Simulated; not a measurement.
# Se7SHo4Cu2K2, PBE: a self-consistent calculation at fixed positions

Program: an electronic-structure code (development build), plane waves with its own PAW datasets. The cell is a crystal's, with a point defect. It was generated, and needn't be a real material.

## Input

Lengths are in Å, energies in eV and positions fractional. Keys for the starting density, mixing and convergence are left out.

```yaml
crystal:
  lattice:
    - [4.12008, 0.000683, 0.000378]
    - [2.058885, -6.965049, -0.000223]
    - [-0.001317, -0.000848, -14.340801]
  atoms:
    - { symbol: Se, position: [0.48724, 0.131778, 0.757433] }
    - { symbol: Se, position: [0.552599, 0.862361, 0.230361] }
    - { symbol: Se, position: [0.00392, 0.013886, 0.006493] }
    - { symbol: Se, position: [0.01287, 0.98392, 0.502765] }
    - { symbol: Se, position: [0.736794, 0.547563, 0.889876] }
    - { symbol: S, position: [0.287095, 0.489019, 0.385032] }
    - { symbol: Se, position: [0.280444, 0.45125, 0.103487] }
    - { symbol: Se, position: [0.722361, 0.557932, 0.609685] }
    - { symbol: Ho, position: [0.648195, 0.721706, 0.061261] }
    - { symbol: Ho, position: [0.36875, 0.244065, 0.555129] }
    - { symbol: Ho, position: [0.333239, 0.28138, 0.941572] }
    - { symbol: Ho, position: [0.607342, 0.738976, 0.441501] }
    - { symbol: Cu, position: [0.813616, 0.287509, 0.751861] }
    - { symbol: Cu, position: [0.152544, 0.657762, 0.245421] }
    - { symbol: K, position: [0.10567, 0.759713, 0.747864] }
    - { symbol: K, position: [0.855656, 0.243324, 0.270588] }
kpoints:
  mp_grid: { grid: [5, 3, 2], shift: [0.5, 0.5, 0.0] }
magnetization:
  spin_polarized: false
scf:
  occupations: { method: fermi_dirac }
  lower_state_search: "off"
hamiltonian:
  pseudopotentials: { kind: paw }
  xc: pbe
basis:
  ecutwfc: 420
```

## Result

- Free energy: -100800.1893 eV per cell, -6300.0118 eV per atom (its zero depends on the PAW datasets)
- Energy extrapolated to zero smearing: -100798.7992 eV per cell
- Valence electrons: 258
- k-points at the start of the run: 16
- Spin: not polarised

Electrons near each atom are the smooth valence density's integral over a sphere (radii in Å: Se 1.40, S 1.32, Ho 1.40, Cu 1.40, K 1.40). The spheres may overlap, only waves up to 11 Å⁻¹ are summed, and the values aren't ionic charges.

| Atom | Electrons |
|---|---|
| Se 1 | 15.47 |
| Se 2 | 15.11 |
| Se 3 | 15.01 |
| Se 4 | 15.15 |
| Se 5 | 15.11 |
| S 6 | 5.37 |
| Se 7 | 15.17 |
| Se 8 | 15.04 |
| Ho 9 | 18.97 |
| Ho 10 | 18.84 |
| Ho 11 | 18.95 |
| Ho 12 | 18.92 |
| Cu 13 | 18.84 |
| Cu 14 | 18.52 |
| K 15 | 7.88 |
| K 16 | 7.83 |

Long-wave Fourier components of the smooth valence density, as its integral over the cell times exp(-iG·r), in electrons:

| h k l | d, Å | Re | Im |
|---|---|---|---|
| 0 0 1 | 14.341 | 10.0 | 5.74 |
| 0 0 2 | 7.170 | 15.9 | -11.8 |
| 0 1 0 | 6.965 | -19.1 | 3.04 |
| 0 1 1 | 6.266 | 43.8 | -3.98 |
| 0 1 -1 | 6.265 | -67.8 | -5.29 |
| 0 1 2 | 4.997 | 12.3 | 5.98 |
| 0 1 -2 | 4.996 | 3.49 | -2.17 |
| 0 0 3 | 4.780 | -10.5 | 4.36 |
| 1 0 0 | 3.951 | -22.0 | 10.7 |
| 1 1 0 | 3.951 | -16.4 | -4.88 |
| 0 1 3 | 3.942 | 6.00 | -17.8 |
| 0 1 -3 | 3.941 | -12.2 | 6.72 |
| 1 0 -1 | 3.809 | 25.6 | -4.47 |
| 1 0 1 | 3.809 | -20.0 | -7.37 |

This state isn't known to be the ground state.
